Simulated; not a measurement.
# SmCd, a composed functional: a self-consistent calculation at fixed positions

Program: an electronic-structure code (development build), plane waves with its own PAW datasets. The cell matches entry 1524567 of the Crystallography Open Database, at 0.971 times its volume per atom.

## Input

Lengths are in Å, energies in eV and positions fractional. Keys for the starting density, mixing and convergence are left out.

```yaml
crystal:
  lattice:
    - [3.73383991, 0.0, 0.0]
    - [0.0, 3.73383991, 0.0]
    - [0.0, 0.0, 3.73383991]
  atoms:
    - { symbol: Sm, position: [0.5, 0.5, 0.5] }
    - { symbol: Cd, position: [0.0, 0.0, 0.0] }
kpoints:
  mp_grid: { grid: [5, 5, 5], shift: [0.0, 0.0, 0.0] }
magnetization:
  spin_polarized: false
scf:
  occupations: { method: fermi_dirac }
  lower_state_search: "off"
hamiltonian:
  pseudopotentials: { kind: paw }
  xc: { exchange: { rpw86: 0.32, rpbe: 0.68 }, correlation: pbe }
basis:
  ecutwfc: 420
```

## Result

- Free energy: -16542.6021 eV per cell, -8271.3010 eV per atom (its zero depends on the PAW datasets)
- Energy extrapolated to zero smearing: -16542.2424 eV per cell
- Valence electrons: 36
- k-points at the start of the run: 10
- Spin: not polarised

Electrons near each atom are the smooth valence density's integral over a sphere (radii in Å: Sm 1.40, Cd 1.40). The spheres may overlap, only waves up to 11 Å⁻¹ are summed, and the values aren't ionic charges.

| Atom | Electrons |
|---|---|
| Sm 1 | 13.72 |
| Cd 2 | 18.86 |

Long-wave Fourier components of the smooth valence density, as its integral over the cell times exp(-iG·r), in electrons:

| h k l | d, Å | Re | Im |
|---|---|---|---|
| 0 0 1 | 3.734 | 4.92 | 0.00 |
| 0 1 0 | 3.734 | 4.92 | 0.00 |
| 1 0 0 | 3.734 | 4.92 | 0.00 |
| 0 1 1 | 2.640 | 19.8 | 0.00 |
| 0 1 -1 | 2.640 | 19.8 | 0.00 |
| 1 0 1 | 2.640 | 19.8 | 0.00 |
| 1 0 -1 | 2.640 | 19.8 | 0.00 |
| 1 1 0 | 2.640 | 19.8 | 0.00 |
| 1 -1 0 | 2.640 | 19.8 | 0.00 |
| 1 1 1 | 2.156 | 4.11 | 0.00 |
| 1 1 -1 | 2.156 | 4.11 | 0.00 |
| 1 -1 1 | 2.156 | 4.11 | 0.00 |
| 1 -1 -1 | 2.156 | 4.11 | 0.00 |
| 0 0 2 | 1.867 | 12.9 | 0.00 |

This state isn't known to be the ground state.
